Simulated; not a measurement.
# Li2GeFO6, PBE0: a self-consistent calculation at fixed positions

Program: an electronic-structure code (development build), plane waves with its own PAW datasets. The cell is a known structure type with other elements put in, at an estimated volume. It was generated, and needn't be a real material.

## Input

Lengths are in Å, energies in eV and positions fractional. Keys for the starting density, mixing and convergence are left out.

```yaml
crystal:
  lattice:
    - [2.33235, 4.039746, 0.0]
    - [-2.33235, 4.039746, 0.0]
    - [0.0, -2.693164, 4.461464]
  atoms:
    - { symbol: Li, position: [0.30167, 0.30167, 0.90501] }
    - { symbol: Li, position: [0.03233, 0.03233, 0.09699] }
    - { symbol: Ge, position: [0.50701, 0.50701, 0.52103] }
    - { symbol: F, position: [0.82695, 0.82695, 0.48085] }
    - { symbol: O, position: [0.873, 0.617, 0.725] }
    - { symbol: O, position: [0.235, 0.873, 0.725] }
    - { symbol: O, position: [0.617, 0.235, 0.725] }
    - { symbol: O, position: [0.103, 0.455, 0.275] }
    - { symbol: O, position: [0.717, 0.103, 0.275] }
    - { symbol: O, position: [0.455, 0.717, 0.275] }
kpoints:
  mp_grid: { grid: [3, 3, 3], shift: [0, 0, 0] }
magnetization:
  spin_polarized: false
scf:
  occupations: { method: fermi_dirac }
hamiltonian:
  pseudopotentials: { kind: paw }
  xc: pbe0
basis:
  ecutwfc: 420
```

## Result

The hybrid ran on the mesh above. Its free energy and density were then corrected to a 5×5×4 mesh, by adding the change that a PBE run showed between the two meshes.

- Free energy: -8895.9079 eV per cell, -889.5908 eV per atom (its zero depends on the PAW datasets)
- Valence electrons: 63
- k-points at the start of the run: 6
- Spin: not polarised

Electrons near each atom are the smooth valence density's integral over a sphere (radii in Å: Li 1.40, Ge 1.40, F 0.96, O 0.95). The spheres may overlap, only waves up to 11 Å⁻¹ are summed, and the values aren't ionic charges.

| Atom | Electrons |
|---|---|
| Li 1 | 3.85 |
| Li 2 | 3.89 |
| Ge 3 | 16.14 |
| F 4 | 6.52 |
| O 5 | 5.62 |
| O 6 | 5.62 |
| O 7 | 5.62 |
| O 8 | 5.57 |
| O 9 | 5.57 |
| O 10 | 5.57 |

Long-wave Fourier components of the smooth valence density, as its integral over the cell times exp(-iG·r), in electrons:

| h k l | d, Å | Re | Im |
|---|---|---|---|
| 0 0 1 | 4.462 | -18.2 | 0.81 |
| 1 1 -1 | 3.867 | -8.19 | -5.43 |
| 0 1 0 | 3.867 | -8.19 | 5.43 |
| 1 0 0 | 3.867 | -8.19 | 5.43 |
| 0 1 -1 | 3.458 | 8.97 | -6.23 |
| 1 0 -1 | 3.458 | 8.97 | -6.23 |
| 1 1 0 | 3.458 | 8.97 | 6.23 |
| 0 1 1 | 2.577 | 7.78 | -7.34 |
| 1 0 1 | 2.577 | 7.78 | -7.34 |
| 1 1 -2 | 2.577 | 7.78 | 7.34 |
| 1 2 -1 | 2.332 | 5.56 | 0.07 |
| 2 1 -1 | 2.332 | 5.56 | -0.07 |
| 1 -1 0 | 2.332 | 5.56 | 0.07 |
| 0 1 -2 | 2.231 | -5.18 | 1.49 |

This state isn't known to be the ground state.
